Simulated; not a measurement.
# Se8La4Ru4, PBE: a self-consistent calculation at fixed positions

Program: an electronic-structure code (development build), plane waves with its own PAW datasets. The cell is a known structure type with other elements put in, at an estimated volume. It was generated, and needn't be a real material.

## Input

Lengths are in Å, energies in eV and positions fractional. Keys for the starting density, mixing and convergence are left out.

```yaml
crystal:
  lattice:
    - [6.768991, 0.0, 0.0]
    - [0.0, 7.531399, 0.0]
    - [-0.94327, 0.0, 7.094964]
  atoms:
    - { symbol: Se, position: [0.58664, 0.27418, 0.00057] }
    - { symbol: Se, position: [0.41336, 0.77418, 0.49943] }
    - { symbol: Se, position: [0.41336, 0.72582, 0.99943] }
    - { symbol: Se, position: [0.58664, 0.22582, 0.50057] }
    - { symbol: La, position: [0.30828, 0.04995, 0.19935] }
    - { symbol: La, position: [0.69172, 0.54995, 0.30065] }
    - { symbol: La, position: [0.69172, 0.95005, 0.80065] }
    - { symbol: La, position: [0.30828, 0.45005, 0.69935] }
    - { symbol: Se, position: [0.09587, 0.38951, 0.27735] }
    - { symbol: Se, position: [0.90413, 0.88951, 0.22265] }
    - { symbol: Se, position: [0.90413, 0.61049, 0.72265] }
    - { symbol: Se, position: [0.09587, 0.11049, 0.77735] }
    - { symbol: Ru, position: [0.072, 0.6621, 0.0522] }
    - { symbol: Ru, position: [0.928, 0.1621, 0.4478] }
    - { symbol: Ru, position: [0.928, 0.3379, 0.9478] }
    - { symbol: Ru, position: [0.072, 0.8379, 0.5522] }
kpoints:
  mp_grid: { grid: [3, 3, 3], shift: [0.0, 0.5, 0.0] }
magnetization:
  spin_polarized: false
scf:
  occupations: { method: fermi_dirac, width: 0.0401 }
  lower_state_search: "off"
hamiltonian:
  pseudopotentials: { kind: paw }
  xc: pbe
basis:
  ecutwfc: 420
```

## Result

- Free energy: -92283.1961 eV per cell, -5767.6998 eV per atom (its zero depends on the PAW datasets)
- Energy extrapolated to zero smearing: -92283.1666 eV per cell
- Valence electrons: 236
- k-points at the start of the run: 10
- Spin: not polarised

Electrons near each atom are the smooth valence density's integral over a sphere (radii in Å: Se 1.40, La 1.40, Ru 1.40). The spheres may overlap, only waves up to 11 Å⁻¹ are summed, and the values aren't ionic charges.

| Atom | Electrons |
|---|---|
| Se 1 | 15.24 |
| Se 2 | 15.24 |
| Se 3 | 15.24 |
| Se 4 | 15.24 |
| La 5 | 8.24 |
| La 6 | 8.24 |
| La 7 | 8.24 |
| La 8 | 8.24 |
| Se 9 | 15.23 |
| Se 10 | 15.23 |
| Se 11 | 15.23 |
| Se 12 | 15.23 |
| Ru 13 | 15.17 |
| Ru 14 | 15.17 |
| Ru 15 | 15.17 |
| Ru 16 | 15.17 |

Long-wave Fourier components of the smooth valence density, as its integral over the cell times exp(-iG·r), in electrons:

| h k l | d, Å | Re | Im |
|---|---|---|---|
| 1 0 0 | 6.710 | 37.2 | 0.00 |
| 0 1 1 | 5.164 | -18.8 | 0.00 |
| 0 1 -1 | 5.164 | -18.8 | 0.00 |
| 1 1 0 | 5.010 | 19.5 | 0.00 |
| 1 -1 0 | 5.010 | -19.5 | 0.00 |
| 1 1 -1 | 4.297 | -16.7 | 0.00 |
| 1 -1 -1 | 4.297 | -16.7 | 0.00 |
| 1 1 1 | 3.915 | -6.14 | 0.00 |
| 1 -1 1 | 3.915 | -6.14 | 0.00 |
| 0 2 0 | 3.766 | -41.2 | 0.00 |
| 0 0 2 | 3.547 | 21.5 | 0.00 |
| 2 0 0 | 3.355 | 50.4 | 0.00 |
| 0 2 1 | 3.326 | 22.3 | 0.00 |
| 0 2 -1 | 3.326 | -22.3 | 0.00 |

This state isn't known to be the ground state.
